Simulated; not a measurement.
# O8K4F4S4, r2SCAN: a self-consistent calculation at fixed positions

Program: an electronic-structure code (development build), plane waves with its own PAW datasets. The cell is strained, with displaced atoms. It was generated, and needn't be a real material.

## Input

Lengths are in Å, energies in eV and positions fractional. Keys for the starting density, mixing and convergence are left out.

```yaml
crystal:
  lattice:
    - [7.196394, -0.023885, -0.056701]
    - [-1.521831, 5.708275, 4.342745]
    - [-1.482973, -5.848917, 4.534681]
  atoms:
    - { symbol: O, position: [0.692998, 0.186163, 0.141954] }
    - { symbol: O, position: [0.691773, 0.68112, 0.651965] }
    - { symbol: O, position: [0.3135, 0.600942, 0.064679] }
    - { symbol: O, position: [0.31702, 0.104167, 0.573678] }
    - { symbol: O, position: [0.300842, 0.306014, 0.348652] }
    - { symbol: O, position: [0.317505, 0.81841, 0.851858] }
    - { symbol: O, position: [0.693327, 0.895135, 0.43003] }
    - { symbol: O, position: [0.685369, 0.40925, 0.937625] }
    - { symbol: K, position: [0.292151, 0.703974, 0.450419] }
    - { symbol: K, position: [0.289615, 0.201395, 0.949228] }
    - { symbol: K, position: [0.712447, 0.802033, 0.048301] }
    - { symbol: K, position: [0.706804, 0.299716, 0.548181] }
    - { symbol: F, position: [0.875593, 0.515729, 0.26964] }
    - { symbol: F, position: [0.879229, 0.017931, 0.760243] }
    - { symbol: F, position: [0.119665, 0.983504, 0.243273] }
    - { symbol: F, position: [0.114911, 0.483721, 0.736977] }
    - { symbol: S, position: [0.827699, 0.343038, 0.084887] }
    - { symbol: S, position: [0.830612, 0.846354, 0.582371] }
    - { symbol: S, position: [0.174799, 0.163282, 0.411078] }
    - { symbol: S, position: [0.17337, 0.667325, 0.911164] }
kpoints:
  mp_grid: { grid: [3, 3, 3], shift: [0.5, 0.0, 0.5] }
magnetization:
  spin_polarized: false
scf:
  occupations: { method: fermi_dirac, width: 0.0226 }
  lower_state_search: "off"
hamiltonian:
  pseudopotentials: { kind: paw }
  xc: r2scan
basis:
  ecutwfc: 500
```

## Result

- Free energy: -17583.8086 eV per cell, -879.1904 eV per atom (its zero depends on the PAW datasets)
- Energy extrapolated to zero smearing: -17583.8086 eV per cell
- Valence electrons: 136
- k-points at the start of the run: 14
- Spin: not polarised

Electrons near each atom are the smooth valence density's integral over a sphere (radii in Å: O 0.95, K 1.40, F 0.96, S 1.32). The spheres may overlap, only waves up to 11 Å⁻¹ are summed, and the values aren't ionic charges.

| Atom | Electrons |
|---|---|
| O 1 | 5.84 |
| O 2 | 5.72 |
| O 3 | 5.75 |
| O 4 | 5.73 |
| O 5 | 5.96 |
| O 6 | 5.81 |
| O 7 | 5.86 |
| O 8 | 5.77 |
| K 9 | 7.80 |
| K 10 | 7.81 |
| K 11 | 7.81 |
| K 12 | 7.81 |
| F 13 | 6.83 |
| F 14 | 6.86 |
| F 15 | 6.88 |
| F 16 | 6.84 |
| S 17 | 7.65 |
| S 18 | 7.69 |
| S 19 | 8.14 |
| S 20 | 7.52 |

Long-wave Fourier components of the smooth valence density, as its integral over the cell times exp(-iG·r), in electrons:

| h k l | d, Å | Re | Im |
|---|---|---|---|
| 0 0 1 | 7.142 | -0.09 | 0.26 |
| 0 1 0 | 6.914 | 0.24 | 0.03 |
| 1 0 0 | 6.798 | 3.45 | 0.43 |
| 0 1 -1 | 5.776 | -1.32 | 0.24 |
| 1 0 -1 | 5.701 | -1.03 | 0.64 |
| 1 -1 0 | 5.661 | 0.73 | -0.66 |
| 1 -1 1 | 4.439 | -13.1 | 0.05 |
| 1 -1 -1 | 4.433 | -2.24 | 0.95 |
| 0 1 1 | 4.425 | -15.1 | 0.11 |
| 1 0 1 | 4.397 | -0.67 | -0.37 |
| 1 1 -1 | 4.365 | 13.0 | 0.17 |
| 1 1 0 | 4.307 | -0.55 | -1.07 |
| 0 1 -2 | 3.575 | 0.48 | 0.00 |
| 0 0 2 | 3.571 | 9.09 | 0.78 |

This state isn't known to be the ground state.
